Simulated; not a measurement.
# La2Si4C4, B3LYP: a self-consistent calculation at fixed positions

Program: an electronic-structure code (development build), plane waves with its own PAW datasets. The cell is a known structure type with other elements put in, at an estimated volume. It was generated, and needn't be a real material.

## Input

Lengths are in Å, energies in eV and positions fractional. Keys for the starting density, mixing and convergence are left out.

```yaml
crystal:
  lattice:
    - [5.983544, 0.0, 0.0]
    - [0.0, 5.983544, 0.0]
    - [0.0, 0.0, 4.384868]
  atoms:
    - { symbol: La, position: [0.0, 0.0, 0.0] }
    - { symbol: La, position: [0.5, 0.5, 0.0] }
    - { symbol: Si, position: [0.3613, 0.8613, 0.5] }
    - { symbol: Si, position: [0.1387, 0.3613, 0.5] }
    - { symbol: Si, position: [0.6387, 0.1387, 0.5] }
    - { symbol: Si, position: [0.8613, 0.6387, 0.5] }
    - { symbol: C, position: [0.1601, 0.6601, 0.5] }
    - { symbol: C, position: [0.3399, 0.1601, 0.5] }
    - { symbol: C, position: [0.8399, 0.3399, 0.5] }
    - { symbol: C, position: [0.6601, 0.8399, 0.5] }
kpoints:
  mp_grid: { grid: [2, 2, 3], shift: [0, 0, 0] }
magnetization:
  spin_polarized: false
scf:
  occupations: { method: fermi_dirac, width: 0.125 }
hamiltonian:
  pseudopotentials: { kind: paw }
  xc: b3lyp
basis:
  ecutwfc: 420
```

## Result

The hybrid ran on the mesh above. Its free energy and density were then corrected to a 3×3×4 mesh, by adding the change that a BLYP run showed between the two meshes.

- Free energy: -16095.5970 eV per cell, -1609.5597 eV per atom (its zero depends on the PAW datasets)
- Valence electrons: 54
- k-points at the start of the run: 6
- Spin: not polarised

Electrons near each atom are the smooth valence density's integral over a sphere (radii in Å: La 1.40, Si 1.40, C 1.06). The spheres may overlap, only waves up to 11 Å⁻¹ are summed, and the values aren't ionic charges.

| Atom | Electrons |
|---|---|
| La 1 | 8.25 |
| La 2 | 8.25 |
| Si 3 | 4.94 |
| Si 4 | 4.94 |
| Si 5 | 4.94 |
| Si 6 | 4.94 |
| C 7 | 4.31 |
| C 8 | 4.31 |
| C 9 | 4.31 |
| C 10 | 4.31 |

Long-wave Fourier components of the smooth valence density, as its integral over the cell times exp(-iG·r), in electrons:

| h k l | d, Å | Re | Im |
|---|---|---|---|
| 0 0 1 | 4.385 | -8.28 | 0.00 |
| 1 1 0 | 4.231 | 5.33 | 0.00 |
| 1 -1 0 | 4.231 | 5.33 | 0.00 |
| 1 1 1 | 3.045 | 12.9 | 0.00 |
| 1 1 -1 | 3.045 | 12.9 | 0.00 |
| 1 -1 1 | 3.045 | 12.9 | 0.00 |
| 1 -1 -1 | 3.045 | 12.9 | 0.00 |
| 0 2 0 | 2.992 | 2.79 | 0.00 |
| 2 0 0 | 2.992 | 2.79 | 0.00 |
| 1 2 0 | 2.676 | -4.38 | 0.00 |
| 1 -2 0 | 2.676 | 4.38 | 0.00 |
| 2 1 0 | 2.676 | 4.38 | 0.00 |
| 2 -1 0 | 2.676 | -4.38 | 0.00 |
| 0 2 1 | 2.471 | 9.12 | 0.00 |

This state isn't known to be the ground state.
